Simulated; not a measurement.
# CdCl2, a composed functional: a self-consistent calculation at fixed positions

Program: an electronic-structure code (development build), plane waves with its own PAW datasets. The cell is a known structure type with other elements put in, then strained and with its atoms displaced. It was generated, and needn't be a real material.

## Input

Lengths are in Å, energies in eV and positions fractional. Keys for the starting density, mixing and convergence are left out.

```yaml
crystal:
  lattice:
    - [1.100174, -3.65969, 0.00188]
    - [0.031388, 2.005955, -3.264279]
    - [6.662211, 0.003671, -0.06173]
  atoms:
    - { symbol: Cd, position: [0.948295, 0.992087, 0.00669] }
    - { symbol: Cl, position: [0.477006, 0.758665, 0.755222] }
    - { symbol: Cl, position: [0.485889, 0.266348, 0.275624] }
kpoints:
  mp_grid: { grid: [6, 6, 3], shift: [0.0, 0.0, 0.0] }
magnetization:
  spin_polarized: false
scf:
  occupations: { method: cold, width: 0.0188 }
  lower_state_search: "off"
hamiltonian:
  pseudopotentials: { kind: paw }
  xc: { exchange: r2scan, correlation: pbesol }
basis:
  ecutwfc: 500
```

## Result

- Free energy: -10454.0710 eV per cell, -3484.6903 eV per atom (its zero depends on the PAW datasets)
- Energy extrapolated to zero smearing: -10454.0710 eV per cell
- Valence electrons: 34
- k-points at the start of the run: 56
- Spin: not polarised

Electrons near each atom are the smooth valence density's integral over a sphere (radii in Å: Cd 1.40, Cl 1.28). The spheres may overlap, only waves up to 11 Å⁻¹ are summed, and the values aren't ionic charges.

| Atom | Electrons |
|---|---|
| Cd 1 | 18.44 |
| Cl 2 | 6.21 |
| Cl 3 | 6.19 |

Long-wave Fourier components of the smooth valence density, as its integral over the cell times exp(-iG·r), in electrons:

| h k l | d, Å | Re | Im |
|---|---|---|---|
| 0 0 1 | 6.262 | 17.0 | -0.70 |
| 1 -1 0 | 3.268 | 13.5 | 3.83 |
| 1 0 1 | 3.266 | 14.3 | 3.95 |
| 0 1 0 | 3.257 | 13.9 | 0.72 |
| 0 1 1 | 3.149 | 6.47 | 1.43 |
| 0 0 2 | 3.131 | 6.49 | 0.28 |
| 1 -1 1 | 3.115 | 6.03 | 2.46 |
| 1 0 0 | 3.112 | 5.69 | 3.54 |
| 1 0 2 | 2.719 | 18.1 | 2.55 |
| 1 -1 -1 | 2.719 | 17.7 | 5.64 |
| 0 1 -1 | 2.686 | 18.3 | 1.25 |
| 0 1 2 | 2.512 | 12.4 | -0.58 |
| 1 -1 2 | 2.474 | 12.0 | 2.22 |
| 1 0 -1 | 2.471 | 10.9 | 4.19 |

This state isn't known to be the ground state.
